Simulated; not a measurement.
# CoO3La, r2SCAN +U with spin-orbit coupling: a self-consistent calculation at fixed positions

Program: an electronic-structure code (development build), plane waves with its own PAW datasets. The cell is a known structure type with other elements put in, at an estimated volume, with no exact symmetry. It was generated, and needn't be a real material.

## Input

Lengths are in Å, energies in eV and positions fractional. Keys for the starting density, mixing and convergence are left out.

```yaml
crystal:
  lattice:
    - [3.94115264, 0.0, 0.0]
    - [0.0, 3.94115264, 0.0]
    - [0.0, 0.0, 3.94115264]
  atoms:
    - { symbol: Co, position: [0.028083388, 0.008121102, 0.999216933] }
    - { symbol: O, position: [0.493895183, 0.01257698, 0.000715739] }
    - { symbol: O, position: [0.02342215, 0.481074408, 0.019429416] }
    - { symbol: O, position: [0.009452436, 0.977944005, 0.507312356] }
    - { symbol: La, position: [0.498092009, 0.494713452, 0.481616498] }
kpoints:
  mp_grid: { grid: [5, 5, 5], shift: [0.5, 0.5, 0.5] }
magnetization:
  noncollinear: true
  spin_orbit: true
scf:
  occupations: { method: fermi_dirac, width: 0.0201 }
hamiltonian:
  pseudopotentials: { kind: paw_fr }
  xc: r2scan
  hubbard:
    projectors: all-electron-ortho-atomic
    sites: [{ species: Co, l: d, u_eff: 4.39 }]
basis:
  ecutwfc: 500
```

## Result

- Free energy: -13088.7545 eV per cell, -2617.7509 eV per atom (its zero depends on the PAW datasets)
- Energy extrapolated to zero smearing: -13088.7545 eV per cell
- Valence electrons: 46
- k-points at the start of the run: 63
- Spin: spinor wavefunctions, with every site's spin moment under 0.01 μB

Electrons near each atom are the smooth valence density's integral over a sphere (radii in Å: Co 1.39, O 0.95, La 1.40). The spheres may overlap, only waves up to 11 Å⁻¹ are summed, and the values aren't ionic charges.

| Atom | Electrons |
|---|---|
| Co 1 | 17.36 |
| O 2 | 5.72 |
| O 3 | 5.71 |
| O 4 | 5.69 |
| La 5 | 8.01 |

Eigenvalues of the Hubbard occupation matrices (spin and orbital together):

- Co 1 3d: 0.30 0.30 0.31 0.31 0.99 0.99 1.00 1.00 1.00 1.00

Long-wave Fourier components of the smooth valence density, as the integral over the cell of the density times exp(-iG·r), in electrons:

| h k l | d, Å | Re | Im |
|---|---|---|---|
| 0 0 1 | 3.941 | 13.2 | -1.02 |
| 0 1 0 | 3.941 | 13.2 | -1.21 |
| 1 0 0 | 3.941 | 13.0 | -3.78 |
| 0 1 1 | 2.787 | 11.0 | -0.79 |
| 0 1 -1 | 2.787 | 11.2 | -3.14 |
| 1 0 1 | 2.787 | 10.7 | -2.44 |
| 1 0 -1 | 2.787 | 10.9 | -2.77 |
| 1 1 0 | 2.787 | 10.7 | -1.90 |
| 1 -1 0 | 2.787 | 11.1 | -1.79 |
| 1 1 1 | 2.275 | -2.55 | -2.13 |
| 1 1 -1 | 2.275 | -2.60 | -2.98 |
| 1 -1 1 | 2.275 | -2.03 | 0.35 |
| 1 -1 -1 | 2.275 | -2.33 | -0.47 |
| 0 0 2 | 1.971 | 19.4 | -0.62 |

A later search on this cell and these settings reached a state 88 meV per atom lower, so the state above isn't the ground state.
